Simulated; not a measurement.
# Li6P6, PBE: a self-consistent calculation at fixed positions

Program: an electronic-structure code (development build), plane waves with its own PAW datasets. The cell is a known structure type with other elements put in, then strained and with its atoms displaced. It was generated, and needn't be a real material.

## Input

Lengths are in Å, energies in eV and positions fractional. Keys for the starting density, mixing and convergence are left out.

```yaml
crystal:
  lattice:
    - [-0.036455, 3.437143, 0.007999]
    - [7.051665, -1.794793, 0.020319]
    - [1.630066, -0.03783, -8.455917]
  atoms:
    - { symbol: Li, position: [0.099035, 0.148976, 0.905699] }
    - { symbol: Li, position: [0.933458, 0.858461, 0.09259] }
    - { symbol: Li, position: [0.620482, 0.253392, 0.578299] }
    - { symbol: Li, position: [0.380026, 0.743541, 0.425587] }
    - { symbol: Li, position: [0.716177, 0.500319, 0.707721] }
    - { symbol: Li, position: [0.279798, 0.507748, 0.282382] }
    - { symbol: P, position: [0.671223, 0.305441, 0.313512] }
    - { symbol: P, position: [0.342419, 0.682202, 0.700958] }
    - { symbol: P, position: [0.680613, 0.312524, 0.955548] }
    - { symbol: P, position: [0.344144, 0.676641, 0.04948] }
    - { symbol: P, position: [0.03046, 0.074601, 0.666251] }
    - { symbol: P, position: [0.962395, 0.932429, 0.32981] }
kpoints:
  mp_grid: { grid: [5, 3, 2], shift: [0.5, 0.5, 0.0] }
magnetization:
  spin_polarized: false
scf:
  occupations: { method: fermi_dirac, width: 0.0603 }
hamiltonian:
  pseudopotentials: { kind: paw }
  xc: pbe
basis:
  ecutwfc: 420
```

## Result

- Free energy: -5753.8588 eV per cell, -479.4882 eV per atom (its zero depends on the PAW datasets)
- Energy extrapolated to zero smearing: -5753.8187 eV per cell
- Valence electrons: 48
- k-points at the start of the run: 16
- Spin: not polarised

Electrons near each atom are the smooth valence density's integral over a sphere (radii in Å: Li 1.40, P 1.39). The spheres may overlap, only waves up to 11 Å⁻¹ are summed, and the values aren't ionic charges.

| Atom | Electrons |
|---|---|
| Li 1 | 3.43 |
| Li 2 | 3.33 |
| Li 3 | 3.37 |
| Li 4 | 3.20 |
| Li 5 | 3.44 |
| Li 6 | 3.42 |
| P 7 | 4.12 |
| P 8 | 4.14 |
| P 9 | 4.13 |
| P 10 | 4.14 |
| P 11 | 4.13 |
| P 12 | 4.12 |

Long-wave Fourier components of the smooth valence density, as its integral over the cell times exp(-iG·r), in electrons:

| h k l | d, Å | Re | Im |
|---|---|---|---|
| 0 0 1 | 8.461 | -0.48 | 0.00 |
| 0 1 0 | 6.910 | -1.24 | -0.35 |
| 0 1 1 | 5.918 | 1.20 | -0.06 |
| 0 1 -1 | 4.923 | -4.12 | 0.44 |
| 0 0 2 | 4.231 | -2.44 | -0.14 |
| 0 1 2 | 3.950 | 5.67 | -0.15 |
| 0 2 0 | 3.455 | -4.58 | -0.82 |
| 0 2 1 | 3.429 | 5.73 | -0.15 |
| 1 -1 0 | 3.351 | 0.85 | 0.47 |
| 0 1 -2 | 3.342 | -0.67 | -0.57 |
| 1 0 0 | 3.319 | -0.34 | 0.01 |
| 1 -1 -1 | 3.170 | 0.35 | -0.20 |
| 1 0 1 | 3.133 | 1.37 | -0.68 |
| 1 -1 1 | 3.064 | 3.46 | 0.28 |

This state isn't known to be the ground state.
